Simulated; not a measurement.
# ZnI2, BLYP: a self-consistent calculation at fixed positions

Program: an electronic-structure code (development build), plane waves with its own PAW datasets. The cell is strained, with displaced atoms. It was generated, and needn't be a real material.

## Input

Lengths are in Å, energies in eV and positions fractional. Keys for the starting density, mixing and convergence are left out.

```yaml
crystal:
  lattice:
    - [4.25441, 0.185248, 0.107264]
    - [-1.966775, 3.502235, -0.099441]
    - [-1.892851, 1.016466, 7.091365]
  atoms:
    - { symbol: Zn, position: [0.998261, 0.968851, 0.999735] }
    - { symbol: I, position: [0.276964, 0.727626, 0.763433] }
    - { symbol: I, position: [0.742639, 0.259491, 0.257458] }
kpoints:
  mp_grid: { grid: [5, 5, 3], shift: [0.5, 0.5, 0.0] }
magnetization:
  spin_polarized: false
scf:
  occupations: { method: fermi_dirac }
  lower_state_search: "off"
hamiltonian:
  pseudopotentials: { kind: paw }
  xc: blyp
basis:
  ecutwfc: 420
```

## Result

- Free energy: -18391.1956 eV per cell, -6130.3985 eV per atom (its zero depends on the PAW datasets)
- Energy extrapolated to zero smearing: -18391.1954 eV per cell
- Valence electrons: 46
- k-points at the start of the run: 38
- Spin: not polarised

Electrons near each atom are the smooth valence density's integral over a sphere (radii in Å: Zn 1.40, I 1.40). The spheres may overlap, only waves up to 11 Å⁻¹ are summed, and the values aren't ionic charges.

| Atom | Electrons |
|---|---|
| Zn 1 | 10.82 |
| I 2 | 15.06 |
| I 3 | 15.05 |

Long-wave Fourier components of the smooth valence density, as the integral over the cell of the density times exp(-iG·r), in electrons:

| h k l | d, Å | Re | Im |
|---|---|---|---|
| 0 0 1 | 7.151 | 11.6 | -0.05 |
| 1 0 0 | 3.761 | 6.72 | 0.26 |
| 0 0 2 | 3.576 | -13.8 | 3.06 |
| 0 1 0 | 3.551 | 6.58 | 1.66 |
| 1 0 -1 | 3.546 | -13.9 | -0.01 |
| 1 -1 -1 | 3.436 | 13.0 | -1.81 |
| 1 -1 0 | 3.397 | -13.0 | 0.58 |
| 0 1 1 | 3.370 | -13.4 | 2.32 |
| 1 0 1 | 3.147 | 29.3 | -2.53 |
| 0 1 -1 | 3.020 | 28.3 | 3.76 |
| 1 -1 -2 | 2.865 | 27.1 | -0.99 |
| 1 0 -2 | 2.801 | 9.29 | 0.15 |
| 1 -1 1 | 2.798 | 3.66 | -0.75 |
| 0 1 2 | 2.713 | 8.83 | 1.47 |

This state isn't known to be the ground state.
